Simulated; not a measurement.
# LuSi2Ir2, PBE with spin-orbit coupling: a self-consistent calculation at fixed positions

Program: an electronic-structure code (development build), plane waves with its own PAW datasets. The cell is a known structure type with other elements put in, at an estimated volume. It was generated, and needn't be a real material.

## Input

Lengths are in Å, energies in eV and positions fractional. Keys for the starting density, mixing and convergence are left out.

```yaml
crystal:
  lattice:
    - [0.0, 4.170864, 0.0]
    - [4.170864, 0.0, 0.0]
    - [2.085432, 2.085432, -4.748484]
  atoms:
    - { symbol: Lu, position: [0.0, 0.0, 0.0] }
    - { symbol: Si, position: [0.378, 0.378, 0.244] }
    - { symbol: Si, position: [0.622, 0.622, 0.756] }
    - { symbol: Ir, position: [0.75, 0.25, 0.5], spin: 1, spin_axis: [0.37308, 0.37308, -0.84949] }
    - { symbol: Ir, position: [0.25, 0.75, 0.5], spin: 1, spin_axis: [0.37308, 0.37308, -0.84949] }
kpoints:
  mp_grid: { grid: [5, 5, 4], shift: [0.0, 0.0, 0.5] }
magnetization:
  noncollinear: true
  spin_orbit: true
scf:
  occupations: { method: cold, width: 0.085 }
hamiltonian:
  pseudopotentials: { kind: paw_fr }
  xc: pbe
basis:
  ecutwfc: 420
```

## Result

- Free energy: -39960.3942 eV per cell, -7992.0788 eV per atom (its zero depends on the PAW datasets)
- Energy extrapolated to zero smearing: -39960.3925 eV per cell
- Valence electrons: 67
- k-points at the start of the run: 30
- Spin: spinor wavefunctions, with every site's spin moment under 0.01 μB

Electrons near each atom are the smooth valence density's integral over a sphere (radii in Å: Lu 1.40, Si 1.40, Ir 1.40). The spheres may overlap, only waves up to 11 Å⁻¹ are summed, and the values aren't ionic charges.

| Atom | Electrons |
|---|---|
| Lu 1 | 22.83 |
| Si 2 | 4.06 |
| Si 3 | 4.06 |
| Ir 4 | 16.22 |
| Ir 5 | 16.22 |

Long-wave Fourier components of the smooth valence density, as the integral over the cell of the density times exp(-iG·r), in electrons:

| h k l | d, Å | Re | Im |
|---|---|---|---|
| 0 0 1 | 4.748 | -5.94 | 0.00 |
| 0 1 0 | 3.819 | 16.7 | 0.00 |
| 0 1 1 | 3.819 | 16.7 | 0.00 |
| 1 0 0 | 3.819 | 16.7 | 0.00 |
| 1 0 1 | 3.819 | 16.7 | 0.00 |
| 1 1 1 | 2.949 | -0.61 | 0.00 |
| 1 -1 0 | 2.949 | -0.60 | 0.00 |
| 0 1 2 | 2.522 | 16.0 | 0.00 |
| 0 1 -1 | 2.522 | 16.0 | 0.00 |
| 1 0 2 | 2.522 | 16.0 | 0.00 |
| 1 0 -1 | 2.522 | 16.0 | 0.00 |
| 1 1 0 | 2.505 | 31.4 | 0.00 |
| 1 1 2 | 2.505 | 31.4 | 0.00 |
| 1 -1 1 | 2.505 | 31.4 | 0.00 |

This state isn't known to be the ground state.
